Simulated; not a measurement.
# ErOsO6Ba2, PBE: a self-consistent calculation at fixed positions

Program: an electronic-structure code (development build), plane waves with its own PAW datasets. The cell is a known structure type with other elements put in, at an estimated volume. It was generated, and needn't be a real material.

## Input

Lengths are in Å, energies in eV and positions fractional. Keys for the starting density, mixing and convergence are left out.

```yaml
crystal:
  lattice:
    - [0.0, 4.18631291, 4.18631291]
    - [4.18631291, 0.0, 4.18631291]
    - [4.18631291, 4.18631291, 0.0]
  atoms:
    - { symbol: Er, position: [0.5, 0.5, 0.5], spin: 3.0 }
    - { symbol: Os, position: [0.0, 0.0, 0.0], spin: -2.0 }
    - { symbol: O, position: [0.765, 0.235, 0.235] }
    - { symbol: O, position: [0.235, 0.765, 0.235] }
    - { symbol: O, position: [0.235, 0.765, 0.765] }
    - { symbol: O, position: [0.765, 0.235, 0.765] }
    - { symbol: O, position: [0.235, 0.235, 0.765] }
    - { symbol: O, position: [0.765, 0.765, 0.235] }
    - { symbol: Ba, position: [0.25, 0.25, 0.25] }
    - { symbol: Ba, position: [0.75, 0.75, 0.75] }
kpoints:
  mp_grid: { grid: [4, 4, 4], shift: [0.0, 0.0, 0.0] }
magnetization:
  spin_polarized: true
scf:
  occupations: { method: fermi_dirac }
hamiltonian:
  pseudopotentials: { kind: paw }
  xc: pbe
basis:
  ecutwfc: 420
```

## Result

- Free energy: -38784.9070 eV per cell, -3878.4907 eV per atom (its zero depends on the PAW datasets)
- Energy extrapolated to zero smearing: -38784.8583 eV per cell
- Valence electrons: 94
- k-points at the start of the run: 36 (the crystal's symmetry wasn't imposed)
- Spin: collinear
- Total spin moment of the cell: about 0.3 μB

Electrons near each atom are the smooth valence density's integral over a sphere (radii in Å: Er 1.40, Os 1.40, O 0.95, Ba 1.40). The spheres may overlap, only waves up to 11 Å⁻¹ are summed, and the values aren't ionic charges. The spin moments are the program's own, from other spheres that don't overlap.

| Atom | Electrons | Spin moment, μB |
|---|---|---|
| Er 1 | 20.22 | 2.76 |
| Os 2 | 15.48 | -1.10 |
| O 3 | 5.71 | -0.09 |
| O 4 | 5.71 | -0.09 |
| O 5 | 5.71 | -0.09 |
| O 6 | 5.71 | -0.09 |
| O 7 | 5.71 | -0.09 |
| O 8 | 5.71 | -0.09 |
| Ba 9 | 7.37 | -0.01 |
| Ba 10 | 7.37 | -0.01 |

Long-wave Fourier components of the smooth valence density, as the integral over the cell of the density times exp(-iG·r), in electrons:

| h k l | d, Å | Re | Im |
|---|---|---|---|
| 0 0 1 | 4.834 | -2.71 | 0.00 |
| 0 1 0 | 4.834 | -2.71 | 0.00 |
| 1 0 0 | 4.834 | -2.71 | 0.00 |
| 1 1 1 | 4.834 | -2.71 | 0.00 |
| 0 1 1 | 4.186 | 28.4 | 0.00 |
| 1 0 1 | 4.186 | 28.4 | 0.00 |
| 1 1 0 | 4.186 | 28.4 | 0.00 |
| 0 1 -1 | 2.960 | 21.1 | 0.00 |
| 1 0 -1 | 2.960 | 21.1 | 0.00 |
| 1 1 2 | 2.960 | 21.1 | 0.00 |
| 1 2 1 | 2.960 | 21.1 | 0.00 |
| 1 -1 0 | 2.960 | 21.1 | 0.00 |
| 2 1 1 | 2.960 | 21.1 | 0.00 |
| 0 1 2 | 2.524 | -6.18 | 0.00 |

This state isn't known to be the ground state. An open f shell has many self-consistent states, and a run often ends in a higher one.
